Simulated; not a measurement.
# B2Co3Hf, PBE: a self-consistent calculation at fixed positions

Program: an electronic-structure code (development build), plane waves with its own PAW datasets. The cell matches entry 1511014 of the Crystallography Open Database, at 1.005 times its volume per atom.

## Input

Lengths are in Å, energies in eV and positions fractional. Keys for the starting density, mixing and convergence are left out.

```yaml
crystal:
  lattice:
    - [2.424012, 4.198509, 0.0]
    - [-2.424012, 4.198509, 0.0]
    - [0.0, 0.0, 3.041033]
  atoms:
    - { symbol: B, position: [0.3333, 0.3334, 0.0] }
    - { symbol: B, position: [0.6666, 0.6667, 0.0] }
    - { symbol: Co, position: [0.5, 0.5, 0.5] }
    - { symbol: Co, position: [0.5, 0.0, 0.5] }
    - { symbol: Co, position: [0.0, 0.5, 0.5] }
    - { symbol: Hf, position: [0.0, 0.0, 0.0] }
kpoints:
  mp_grid: { grid: [4, 4, 6], shift: [0.0, 0.0, 0.5] }
magnetization:
  spin_polarized: false
scf:
  occupations: { method: cold, width: 0.2415 }
  lower_state_search: "off"
hamiltonian:
  pseudopotentials: { kind: paw }
  xc: pbe
basis:
  ecutwfc: 420
```

## Result

- Free energy: -31415.0966 eV per cell, -5235.8494 eV per atom (its zero depends on the PAW datasets)
- Energy extrapolated to zero smearing: -31415.0995 eV per cell
- Valence electrons: 83
- k-points at the start of the run: 21
- Spin: not polarised

Electrons near each atom are the smooth valence density's integral over a sphere (radii in Å: B 1.15, Co 1.39, Hf 1.40). The spheres may overlap, only waves up to 11 Å⁻¹ are summed, and the values aren't ionic charges.

| Atom | Electrons |
|---|---|
| B 1 | 3.13 |
| B 2 | 3.13 |
| Co 3 | 17.62 |
| Co 4 | 17.62 |
| Co 5 | 17.62 |
| Hf 6 | 23.85 |

Long-wave Fourier components of the smooth valence density, as its integral over the cell times exp(-iG·r), in electrons:

| h k l | d, Å | Re | Im |
|---|---|---|---|
| 0 1 0 | 4.199 | 4.26 | 0.00 |
| 1 0 0 | 4.199 | 4.26 | 0.00 |
| 1 1 0 | 4.199 | 4.26 | 0.00 |
| 0 0 1 | 3.041 | -17.8 | 0.00 |
| 0 1 1 | 2.463 | 25.2 | 0.00 |
| 0 1 -1 | 2.463 | 25.2 | 0.00 |
| 1 0 1 | 2.463 | 25.2 | 0.00 |
| 1 0 -1 | 2.463 | 25.2 | 0.00 |
| 1 1 1 | 2.463 | 25.2 | 0.00 |
| 1 1 -1 | 2.463 | 25.2 | 0.00 |
| 1 -1 0 | 2.424 | 5.36 | 0.00 |
| 1 2 0 | 2.424 | 5.36 | 0.00 |
| 2 1 0 | 2.424 | 5.36 | 0.00 |
| 0 2 0 | 2.099 | 41.9 | 0.00 |

This state isn't known to be the ground state.
